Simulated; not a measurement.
# Hf4Si4Te3, revPBE: a self-consistent calculation at fixed positions

Program: an electronic-structure code (development build), plane waves with its own PAW datasets. The cell is a crystal's, with a point defect. It was generated, and needn't be a real material.

## Input

Lengths are in Å, energies in eV and positions fractional. Keys for the starting density, mixing and convergence are left out.

```yaml
crystal:
  lattice:
    - [7.483864, 0.006031, 0.029793]
    - [0.003016, 3.706024, -0.062586]
    - [3.781426, -0.162914, 9.637237]
  atoms:
    - { symbol: Hf, position: [0.403353, 0.482328, 0.242172] }
    - { symbol: Hf, position: [0.920757, 0.544065, 0.2137] }
    - { symbol: Hf, position: [0.415591, 0.899264, 0.769975] }
    - { symbol: Hf, position: [0.872014, 0.995612, 0.77227] }
    - { symbol: Si, position: [0.012525, 0.972391, 0.988201] }
    - { symbol: Si, position: [0.556405, 0.9188, 0.984962] }
    - { symbol: Si, position: [0.259274, 0.457505, 0.970636] }
    - { symbol: Si, position: [0.735871, 0.42744, 0.997161] }
    - { symbol: Te, position: [0.204055, 0.369403, 0.655464] }
    - { symbol: Te, position: [0.674697, 0.488196, 0.643935] }
    - { symbol: Te, position: [0.039177, 0.034379, 0.348827] }
kpoints:
  mp_grid: { grid: [3, 5, 2], shift: [0.0, 0.0, 0.5] }
magnetization:
  spin_polarized: false
scf:
  occupations: { method: fermi_dirac }
  lower_state_search: "off"
hamiltonian:
  pseudopotentials: { kind: paw }
  xc: revpbe
basis:
  ecutwfc: 420
```

## Result

- Free energy: -86432.9638 eV per cell, -7857.5422 eV per atom (its zero depends on the PAW datasets)
- Energy extrapolated to zero smearing: -86432.8853 eV per cell
- Valence electrons: 168
- k-points at the start of the run: 15
- Spin: not polarised

Electrons near each atom are the smooth valence density's integral over a sphere (radii in Å: Hf 1.40, Si 1.40, Te 1.40). The spheres may overlap, only waves up to 11 Å⁻¹ are summed, and the values aren't ionic charges.

| Atom | Electrons |
|---|---|
| Hf 1 | 23.61 |
| Hf 2 | 23.97 |
| Hf 3 | 24.29 |
| Hf 4 | 24.04 |
| Si 5 | 3.37 |
| Si 6 | 3.59 |
| Si 7 | 3.35 |
| Si 8 | 3.61 |
| Te 9 | 14.24 |
| Te 10 | 14.45 |
| Te 11 | 14.33 |

Long-wave Fourier components of the smooth valence density, as its integral over the cell times exp(-iG·r), in electrons:

| h k l | d, Å | Re | Im |
|---|---|---|---|
| 0 0 1 | 9.618 | 1.10 | 13.6 |
| 1 0 1 | 6.994 | -11.6 | -12.5 |
| 1 0 0 | 6.955 | 8.43 | -0.69 |
| 1 0 2 | 4.889 | 5.12 | 8.97 |
| 1 0 -1 | 4.850 | 5.16 | 21.1 |
| 0 0 2 | 4.809 | -85.2 | -10.6 |
| 2 0 1 | 3.742 | 12.6 | -9.37 |
| 0 1 0 | 3.704 | -10.4 | 3.97 |
| 0 1 -1 | 3.497 | 7.61 | -38.9 |
| 2 0 2 | 3.497 | -32.2 | -41.7 |
| 2 0 0 | 3.478 | 19.4 | 48.1 |
| 1 0 3 | 3.433 | 5.98 | -12.9 |
| 0 1 1 | 3.418 | 0.49 | 55.7 |
| 1 0 -2 | 3.410 | -3.62 | -3.52 |

This state isn't known to be the ground state.
